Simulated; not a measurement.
# Gd2PtSi4Al6, a composed functional: a self-consistent calculation at fixed positions

Program: an electronic-structure code (development build), plane waves with its own PAW datasets. The cell matches entry 4312595 of the Crystallography Open Database, at 1.003 times its volume per atom.

## Input

Lengths are in Å, energies in eV and positions fractional. Keys for the starting density, mixing and convergence are left out.

```yaml
crystal:
  lattice:
    - [2.08311799, 1.20268622, 17.03209078]
    - [-2.08311799, 1.20268622, 17.03209078]
    - [0.0, -2.40538244, 17.03209078]
  atoms:
    - { symbol: Gd, position: [0.4336, 0.4337, 0.4336] }
    - { symbol: Gd, position: [0.5664, 0.5663, 0.5664] }
    - { symbol: Pt, position: [0.0, 0.0, 0.0] }
    - { symbol: Si, position: [0.13524, 0.13524, 0.13524] }
    - { symbol: Si, position: [0.86476, 0.86476, 0.86476] }
    - { symbol: Si, position: [0.7335, 0.7334, 0.7335] }
    - { symbol: Si, position: [0.2665, 0.2666, 0.2665] }
    - { symbol: Al, position: [0.8149, 0.8148, 0.8149] }
    - { symbol: Al, position: [0.1851, 0.1852, 0.1851] }
    - { symbol: Al, position: [0.68168, 0.68158, 0.68168] }
    - { symbol: Al, position: [0.31832, 0.31842, 0.31832] }
    - { symbol: Al, position: [0.04966, 0.04966, 0.04966] }
    - { symbol: Al, position: [0.95034, 0.95034, 0.95034] }
kpoints:
  mp_grid: { grid: [5, 5, 5], shift: [0.5, 0.5, 0.5] }
magnetization:
  spin_polarized: false
scf:
  occupations: { method: fermi_dirac }
  lower_state_search: standard
hamiltonian:
  pseudopotentials: { kind: paw }
  xc: { exchange: r2scan, correlation: pbesol }
basis:
  ecutwfc: 500
```

## Result

- Free energy: -37077.7670 eV per cell, -2852.1359 eV per atom (its zero depends on the PAW datasets)
- Energy extrapolated to zero smearing: -37077.6028 eV per cell
- Valence electrons: 88
- k-points at the start of the run: 39
- Spin: not polarised

Electrons near each atom are the smooth valence density's integral over a sphere (radii in Å: Gd 1.40, Pt 1.40, Si 1.40, Al 1.40). The spheres may overlap, only waves up to 11 Å⁻¹ are summed, and the values aren't ionic charges.

| Atom | Electrons |
|---|---|
| Gd 1 | 15.87 |
| Gd 2 | 15.87 |
| Pt 3 | 17.46 |
| Si 4 | 3.60 |
| Si 5 | 3.60 |
| Si 6 | 3.52 |
| Si 7 | 3.52 |
| Al 8 | 2.18 |
| Al 9 | 2.18 |
| Al 10 | 2.32 |
| Al 11 | 2.32 |
| Al 12 | 2.15 |
| Al 13 | 2.15 |

Long-wave Fourier components of the smooth valence density, as its integral over the cell times exp(-iG·r), in electrons:

| h k l | d, Å | Re | Im |
|---|---|---|---|
| 1 1 1 | 17.032 | 6.11 | 0.00 |
| 2 2 2 | 8.516 | -6.26 | 0.00 |
| 3 3 3 | 5.677 | 33.8 | 0.00 |
| 4 4 4 | 4.258 | 19.3 | 0.00 |
| 0 0 1 | 3.599 | -5.69 | 0.00 |
| 1 0 0 | 3.599 | -5.69 | 0.00 |
| 0 1 0 | 3.599 | -5.72 | 0.00 |
| 1 1 0 | 3.573 | 23.9 | 0.00 |
| 0 1 1 | 3.573 | 23.9 | 0.00 |
| 1 0 1 | 3.573 | 23.9 | 0.00 |
| 1 1 2 | 3.472 | 10.1 | 0.00 |
| 2 1 1 | 3.472 | 10.1 | 0.00 |
| 1 2 1 | 3.472 | 10.1 | 0.00 |
| 5 5 5 | 3.406 | -4.43 | 0.00 |

This state isn't known to be the ground state.
